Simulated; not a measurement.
# Os4U2, PBE: a self-consistent calculation at fixed positions

Program: an electronic-structure code (development build), plane waves with its own PAW datasets. The cell matches entry 1541227 of the Crystallography Open Database, at 1.018 times its volume per atom.

## Input

Lengths are in Å, energies in eV and positions fractional. Keys for the starting density, mixing and convergence are left out.

```yaml
crystal:
  lattice:
    - [0.0, 3.77910404, 3.77910404]
    - [3.77910404, 0.0, 3.77910404]
    - [3.77910404, 3.77910404, 0.0]
  atoms:
    - { symbol: Os, position: [0.625, 0.625, 0.625], spin: 2.0 }
    - { symbol: Os, position: [0.125, 0.625, 0.625], spin: -2.0 }
    - { symbol: Os, position: [0.625, 0.625, 0.125], spin: 2.0 }
    - { symbol: Os, position: [0.625, 0.125, 0.625], spin: -2.0 }
    - { symbol: U, position: [0.0, 0.0, 0.0], spin: 2.0 }
    - { symbol: U, position: [0.25, 0.25, 0.25], spin: -2.0 }
kpoints:
  mp_grid: { grid: [4, 4, 4], shift: [0.0, 0.0, 0.0] }
magnetization:
  spin_polarized: true
scf:
  occupations: { method: gaussian, width: 0.0251 }
hamiltonian:
  pseudopotentials: { kind: paw }
  xc: pbe
basis:
  ecutwfc: 420
```

## Result

- Free energy: -73719.6968 eV per cell, -12286.6161 eV per atom (its zero depends on the PAW datasets)
- Energy extrapolated to zero smearing: -73719.6956 eV per cell
- Valence electrons: 92
- k-points at the start of the run: 18
- Spin: collinear
- Total spin moment of the cell: about 3.5 μB

Electrons near each atom are the smooth valence density's integral over a sphere (radii in Å: Os 1.40, U 1.40). The spheres may overlap, only waves up to 11 Å⁻¹ are summed, and the values aren't ionic charges. The spin moments are the program's own, from other spheres that don't overlap.

| Atom | Electrons | Spin moment, μB |
|---|---|---|
| Os 1 | 15.06 | 0.06 |
| Os 2 | 15.06 | 0.06 |
| Os 3 | 15.06 | 0.06 |
| Os 4 | 15.06 | 0.06 |
| U 5 | 11.00 | 1.39 |
| U 6 | 11.00 | 1.39 |

Long-wave Fourier components of the smooth valence density, as the integral over the cell of the density times exp(-iG·r), in electrons:

| h k l | d, Å | Re | Im |
|---|---|---|---|
| 0 0 1 | 4.364 | -8.33 | 8.33 |
| 0 1 0 | 4.364 | -8.33 | 8.33 |
| 1 0 0 | 4.364 | -8.33 | 8.33 |
| 1 1 1 | 4.364 | -8.33 | -8.33 |
| 1 2 1 | 2.672 | 8.60 | 0.00 |
| 2 1 1 | 2.672 | 8.60 | 0.00 |
| 0 1 -1 | 2.672 | 8.60 | 0.00 |
| 1 0 -1 | 2.672 | 8.60 | 0.00 |
| 1 1 2 | 2.672 | 8.60 | 0.00 |
| 1 -1 0 | 2.672 | 8.60 | 0.00 |
| 0 1 2 | 2.279 | 12.0 | 12.0 |
| 0 2 1 | 2.279 | 12.0 | 12.0 |
| 1 0 2 | 2.279 | 12.0 | 12.0 |
| 1 1 -1 | 2.279 | 12.0 | -12.0 |

This state isn't known to be the ground state. An open f shell has many self-consistent states, and a run often ends in a higher one.
